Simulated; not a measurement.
# Cu2CaS2, r2SCAN +U: a self-consistent calculation at fixed positions

Program: an electronic-structure code (development build), plane waves with its own PAW datasets. The cell is strained, with displaced atoms. It was generated, and needn't be a real material.

## Input

Lengths are in Å, energies in eV and positions fractional. Keys for the starting density, mixing and convergence are left out.

```yaml
crystal:
  lattice:
    - [1.986388, 3.443505, 0.035353]
    - [-1.90266, 3.395165, 0.013248]
    - [0.036596, 0.046456, 6.637095]
  atoms:
    - { symbol: Cu, position: [0.343664, 0.34615, 0.349855] }
    - { symbol: Cu, position: [0.689177, 0.670457, 0.646461] }
    - { symbol: Ca, position: [0.065933, 0.996647, 0.992041] }
    - { symbol: S, position: [0.382372, 0.296156, 0.693902] }
    - { symbol: S, position: [0.710152, 0.61485, 0.258573] }
kpoints:
  mp_grid: { grid: [5, 5, 3], shift: [0.5, 0.0, 0.0] }
magnetization:
  spin_polarized: true
scf:
  occupations: { method: fermi_dirac }
hamiltonian:
  pseudopotentials: { kind: paw }
  xc: r2scan
  hubbard:
    projectors: all-electron-ortho-atomic
    sites: [{ species: Cu, l: d, u: 2.43, j: 0.44 }]
basis:
  ecutwfc: 500
```

## Result

- Free energy: -16900.5336 eV per cell, -3380.1067 eV per atom (its zero depends on the PAW datasets)
- Energy extrapolated to zero smearing: -16900.5336 eV per cell
- Valence electrons: 60
- k-points at the start of the run: 38
- Spin: collinear, with every site's spin moment under 0.01 μB

Electrons near each atom are the smooth valence density's integral over a sphere (radii in Å: Cu 1.40, Ca 1.40, S 1.32). The spheres may overlap, only waves up to 11 Å⁻¹ are summed, and the values aren't ionic charges.

| Atom | Electrons |
|---|---|
| Cu 1 | 18.79 |
| Cu 2 | 18.82 |
| Ca 3 | 8.45 |
| S 4 | 5.63 |
| S 5 | 5.54 |

Long-wave Fourier components of the smooth valence density, as its integral over the cell times exp(-iG·r), in electrons:

| h k l | d, Å | Re | Im |
|---|---|---|---|
| 0 0 1 | 6.636 | -14.8 | -0.14 |
| 1 1 0 | 3.418 | -12.6 | 0.04 |
| 1 0 0 | 3.416 | -11.8 | -0.05 |
| 0 1 0 | 3.345 | -13.2 | 0.04 |
| 0 0 2 | 3.318 | -8.33 | -1.30 |
| 1 0 1 | 3.058 | -2.28 | -1.57 |
| 1 1 1 | 3.056 | 30.0 | -6.78 |
| 1 1 -1 | 3.022 | -1.06 | -1.37 |
| 1 0 -1 | 3.017 | 30.2 | -4.09 |
| 0 1 -1 | 2.990 | 30.8 | -2.53 |
| 0 1 1 | 2.984 | -0.89 | 2.90 |
| 1 0 2 | 2.400 | 30.3 | -3.43 |
| 1 1 2 | 2.398 | -10.8 | 1.71 |
| 1 1 -2 | 2.365 | 28.8 | -6.62 |

This state isn't known to be the ground state.
